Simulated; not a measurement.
# O9NaBa4, r2SCAN: a self-consistent calculation at fixed positions

Program: an electronic-structure code (development build), plane waves with its own PAW datasets. The cell is a known structure type with other elements put in, then strained and with its atoms displaced. It was generated, and needn't be a real material.

## Input

Lengths are in Å, energies in eV and positions fractional. Keys for the starting density, mixing and convergence are left out.

```yaml
crystal:
  lattice:
    - [-0.014775, 6.003221, 0.033027]
    - [6.014291, -0.014775, -0.010604]
    - [3.013498, 2.951425, -7.734969]
  atoms:
    - { symbol: O, position: [0.005915, 0.005262, 0.9923] }
    - { symbol: Na, position: [0.503807, 0.503591, 0.995695] }
    - { symbol: Ba, position: [0.630177, 0.121787, 0.762088] }
    - { symbol: Ba, position: [0.118545, 0.620762, 0.773484] }
    - { symbol: Ba, position: [0.377389, 0.884846, 0.23364] }
    - { symbol: Ba, position: [0.879801, 0.36696, 0.233425] }
    - { symbol: O, position: [0.369442, 0.35093, 0.313226] }
    - { symbol: O, position: [0.657289, 0.650516, 0.701017] }
    - { symbol: O, position: [0.252609, 0.258299, 0.489108] }
    - { symbol: O, position: [0.742375, 0.741284, 0.514797] }
    - { symbol: O, position: [0.245815, 0.228665, 0.994709] }
    - { symbol: O, position: [0.23085, 0.771252, 0.994694] }
    - { symbol: O, position: [0.751529, 0.762776, 0.000847] }
    - { symbol: O, position: [0.760175, 0.241111, 0.998797] }
kpoints:
  mp_grid: { grid: [3, 3, 3], shift: [0.5, 0.5, 0.5] }
magnetization:
  spin_polarized: false
scf:
  occupations: { method: fermi_dirac, width: 0.0624 }
  lower_state_search: "off"
hamiltonian:
  pseudopotentials: { kind: paw }
  xc: r2scan
basis:
  ecutwfc: 500
```

## Result

- Free energy: -30460.1729 eV per cell, -2175.7266 eV per atom (its zero depends on the PAW datasets)
- Energy extrapolated to zero smearing: -30460.0902 eV per cell
- Valence electrons: 103
- k-points at the start of the run: 14
- Spin: not polarised

Electrons near each atom are the smooth valence density's integral over a sphere (radii in Å: O 0.95, Na 1.40, Ba 1.40). The spheres may overlap, only waves up to 11 Å⁻¹ are summed, and the values aren't ionic charges.

| Atom | Electrons |
|---|---|
| O 1 | 5.17 |
| Na 2 | 8.65 |
| Ba 3 | 7.32 |
| Ba 4 | 7.33 |
| Ba 5 | 7.32 |
| Ba 6 | 7.32 |
| O 7 | 5.75 |
| O 8 | 5.66 |
| O 9 | 5.69 |
| O 10 | 5.59 |
| O 11 | 5.51 |
| O 12 | 5.51 |
| O 13 | 5.52 |
| O 14 | 5.53 |

Long-wave Fourier components of the smooth valence density, as its integral over the cell times exp(-iG·r), in electrons:

| h k l | d, Å | Re | Im |
|---|---|---|---|
| 0 0 1 | 7.746 | 25.9 | 1.26 |
| 1 0 0 | 5.618 | -8.16 | 0.97 |
| 0 1 1 | 5.613 | -7.49 | 0.10 |
| 0 1 0 | 5.600 | -6.95 | -0.52 |
| 1 0 1 | 5.577 | -7.38 | 0.83 |
| 1 -1 0 | 4.259 | 11.5 | -1.20 |
| 1 1 1 | 4.238 | 11.5 | -1.90 |
| 1 0 -1 | 3.936 | 9.72 | -0.77 |
| 0 1 2 | 3.925 | 9.55 | -0.85 |
| 0 1 -1 | 3.911 | 10.7 | 0.90 |
| 1 0 2 | 3.894 | 10.6 | -1.25 |
| 0 0 2 | 3.873 | 15.7 | 2.14 |
| 1 -1 -1 | 3.748 | -2.99 | -1.39 |
| 1 1 0 | 3.727 | -1.09 | -1.07 |

This state isn't known to be the ground state.
